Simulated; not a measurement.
# FeO, PBE with spin-orbit coupling: a self-consistent calculation at fixed positions

Program: an electronic-structure code (development build), plane waves with its own PAW datasets. The cell matches entry 1011169 of the Crystallography Open Database, at 0.958 times its volume per atom.

## Input

Lengths are in Å, energies in eV and positions fractional. Keys for the starting density, mixing and convergence are left out.

```yaml
crystal:
  lattice:
    - [0.0, 2.134847, 2.134847]
    - [2.134847, 0.0, 2.134847]
    - [2.134847, 2.134847, 0.0]
  atoms:
    - { symbol: Fe, position: [0.0, 0.0, 0.0], spin: 4, spin_axis: [0.70711, 0.70711, 0.0] }
    - { symbol: O, position: [0.5, 0.5, 0.5] }
kpoints:
  mp_grid: { grid: [7, 7, 7], shift: [0.0, 0.0, 0.0] }
magnetization:
  noncollinear: true
  spin_orbit: true
scf:
  occupations: { method: fermi_dirac }
hamiltonian:
  pseudopotentials: { kind: paw_fr }
  xc: pbe
basis:
  ecutwfc: 420
```

## Result

- Free energy: -5047.3315 eV per cell, -2523.6657 eV per atom (its zero depends on the PAW datasets)
- Energy extrapolated to zero smearing: -5047.3101 eV per cell
- Valence electrons: 22
- k-points at the start of the run: 64
- Spin: spinor wavefunctions
- Total spin moment of the cell: about (2.8, 2.8, 0.0) μB

Electrons near each atom are the smooth valence density's integral over a sphere (radii in Å: Fe 1.40, O 0.95). The spheres may overlap, only waves up to 11 Å⁻¹ are summed, and the values aren't ionic charges. The spin moments are the program's own, under a smooth weight round each atom that overlaps its neighbours', so an atom can show some of a neighbour's spin and they needn't add up to the total.

| Atom | Electrons | Spin moment (x, y, z), μB |
|---|---|---|
| Fe 1 | 15.54 | 2.45, 2.45, 0.00 |
| O 2 | 5.71 | 0.53, 0.53, 0.00 |

Long-wave Fourier components of the smooth valence density, as its integral over the cell times exp(-iG·r), in electrons:

| h k l | d, Å | Re | Im |
|---|---|---|---|
| 0 0 1 | 2.465 | 6.20 | 0.00 |
| 0 1 0 | 2.465 | 6.19 | 0.00 |
| 1 0 0 | 2.465 | 6.19 | 0.00 |
| 1 1 1 | 2.465 | 6.20 | 0.00 |
| 0 1 1 | 2.135 | 12.2 | 0.00 |
| 1 0 1 | 2.135 | 12.2 | 0.00 |
| 1 1 0 | 2.135 | 12.2 | 0.00 |
| 0 1 -1 | 1.510 | 7.88 | 0.00 |
| 1 0 -1 | 1.510 | 7.88 | 0.00 |
| 1 1 2 | 1.510 | 7.88 | 0.00 |
| 1 2 1 | 1.510 | 7.88 | 0.00 |
| 1 -1 0 | 1.510 | 7.88 | 0.00 |
| 2 1 1 | 1.510 | 7.88 | 0.00 |
| 0 1 2 | 1.287 | 3.44 | 0.00 |

This state isn't known to be the ground state.
